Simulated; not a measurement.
# AuLi2Sb, PBE: a self-consistent calculation at fixed positions

Program: an electronic-structure code (development build), plane waves with its own PAW datasets. The cell is a slab in vacuum. It was generated, and needn't be a real material.

## Input

Lengths are in Å, energies in eV and positions fractional. Keys for the starting density, mixing and convergence are left out.

```yaml
crystal:
  lattice:
    - [4.748758, 0.0, 0.0]
    - [2.367396, 3.957519, 0.0]
    - [0.0, 0.0, 20.00178515]
  atoms:
    - { symbol: Au, position: [0.964551, 0.925778, 0.52012806] }
    - { symbol: Li, position: [0.613876, 0.650845, 0.47009898] }
    - { symbol: Sb, position: [0.293254, 0.27118, 0.57503793] }
    - { symbol: Li, position: [0.295006, 0.2813, 0.42496207] }
kpoints:
  mp_grid: { grid: [5, 5, 1], shift: [0.5, 0.0, 0.0] }
magnetization:
  spin_polarized: false
scf:
  occupations: { method: gaussian, width: 0.0102 }
  lower_state_search: "off"
hamiltonian:
  pseudopotentials: { kind: paw }
  xc: pbe
efield:
  axis: 3
  dipole_correction: true
  amplitude: 0.092
basis:
  ecutwfc: 420
```

## Result

- Free energy: -20043.0110 eV per cell, -5010.7528 eV per atom (its zero depends on the PAW datasets)
- Energy extrapolated to zero smearing: -20043.0110 eV per cell
- Valence electrons: 40
- k-points at the start of the run: 13
- Spin: not polarised

Electrons near each atom are the smooth valence density's integral over a sphere (radii in Å: Au 1.40, Li 1.40, Sb 1.40). The spheres may overlap, only waves up to 11 Å⁻¹ are summed, and the values aren't ionic charges.

| Atom | Electrons |
|---|---|
| Au 1 | 17.75 |
| Li 2 | 2.54 |
| Sb 3 | 12.92 |
| Li 4 | 2.38 |

Long-wave Fourier components of the smooth valence density, as its integral over the cell times exp(-iG·r), in electrons:

| h k l | d, Å | Re | Im |
|---|---|---|---|
| 0 0 1 | 20.002 | -37.3 | 7.22 |
| 0 0 2 | 10.001 | 30.1 | -12.8 |
| 0 0 3 | 6.667 | -20.7 | 15.5 |
| 0 0 4 | 5.000 | 11.4 | -15.3 |
| 1 0 0 | 4.075 | 9.05 | -7.89 |
| 1 1 0 | 4.069 | -0.83 | 12.3 |
| 0 0 5 | 4.000 | -3.98 | 12.8 |
| 1 0 1 | 3.993 | -5.54 | 7.48 |
| 1 0 -1 | 3.993 | -12.9 | 5.57 |
| 1 1 1 | 3.987 | -3.35 | -13.9 |
| 1 1 -1 | 3.987 | 2.67 | -9.32 |
| 0 1 0 | 3.958 | 9.71 | -4.50 |
| 0 1 1 | 3.882 | -6.33 | 4.50 |
| 0 1 -1 | 3.882 | -13.1 | 1.87 |

This state isn't known to be the ground state.
